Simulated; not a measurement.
# O6Cr2Ce2, r2SCAN: a self-consistent calculation at fixed positions

Program: an electronic-structure code (development build), plane waves with its own PAW datasets. The cell is disordered. It was generated, and needn't be a real material.

## Input

Lengths are in Å, energies in eV and positions fractional. Keys for the starting density, mixing and convergence are left out.

```yaml
crystal:
  lattice:
    - [5.018225, 0.215052, 0.181007]
    - [-1.048199, 6.382993, 0.926827]
    - [-0.216357, 0.033756, 4.078728]
  atoms:
    - { symbol: O, position: [0.45578, 0.902654, 0.839086] }
    - { symbol: O, position: [0.818423, 0.957876, 0.309663] }
    - { symbol: O, position: [0.623364, 0.445215, 0.910702] }
    - { symbol: O, position: [0.463559, 0.612277, 0.505253] }
    - { symbol: O, position: [0.897913, 0.688497, 0.443716] }
    - { symbol: O, position: [0.582028, 0.787544, 0.187875] }
    - { symbol: Cr, position: [0.875, 0.929621, 0.817796] }
    - { symbol: Cr, position: [0.862866, 0.311128, 0.567981] }
    - { symbol: Ce, position: [0.37501, 0.105304, 0.287764] }
    - { symbol: Ce, position: [0.170405, 0.567808, 0.010037] }
kpoints:
  mp_grid: { grid: [4, 3, 5], shift: [0.0, 0.5, 0.0] }
magnetization:
  spin_polarized: false
scf:
  occupations: { method: fermi_dirac }
  lower_state_search: standard
hamiltonian:
  pseudopotentials: { kind: paw }
  xc: r2scan
basis:
  ecutwfc: 500
```

## Result

- Free energy: -23343.2612 eV per cell, -2334.3261 eV per atom (its zero depends on the PAW datasets)
- Energy extrapolated to zero smearing: -23343.0820 eV per cell
- Valence electrons: 88
- k-points at the start of the run: 31
- Spin: not polarised

Electrons near each atom are the smooth valence density's integral over a sphere (radii in Å: O 0.95, Cr 1.40, Ce 1.40). The spheres may overlap, only waves up to 11 Å⁻¹ are summed, and the values aren't ionic charges.

| Atom | Electrons |
|---|---|
| O 1 | 5.67 |
| O 2 | 5.65 |
| O 3 | 5.51 |
| O 4 | 5.51 |
| O 5 | 5.54 |
| O 6 | 5.62 |
| Cr 7 | 13.43 |
| Cr 8 | 13.10 |
| Ce 9 | 9.28 |
| Ce 10 | 9.32 |

Long-wave Fourier components of the smooth valence density, as its integral over the cell times exp(-iG·r), in electrons:

| h k l | d, Å | Re | Im |
|---|---|---|---|
| 0 1 0 | 6.412 | 4.98 | 8.84 |
| 1 0 0 | 4.994 | 1.98 | 16.3 |
| 1 -1 0 | 4.173 | -0.17 | 9.56 |
| 0 0 1 | 4.033 | -3.21 | 3.77 |
| 1 1 0 | 3.742 | 0.98 | 1.60 |
| 0 1 1 | 3.685 | 5.15 | 6.80 |
| 0 2 0 | 3.206 | 6.33 | 9.08 |
| 0 1 -1 | 3.195 | 1.50 | 7.65 |
| 1 0 1 | 3.140 | -12.8 | -0.36 |
| 1 0 -1 | 3.135 | 0.62 | -14.2 |
| 1 -1 -1 | 3.059 | 5.72 | 1.78 |
| 1 1 1 | 2.880 | -0.39 | 20.7 |
| 1 -2 0 | 2.847 | 16.1 | -7.84 |
| 1 -1 1 | 2.764 | 1.85 | -1.31 |

This state isn't known to be the ground state.
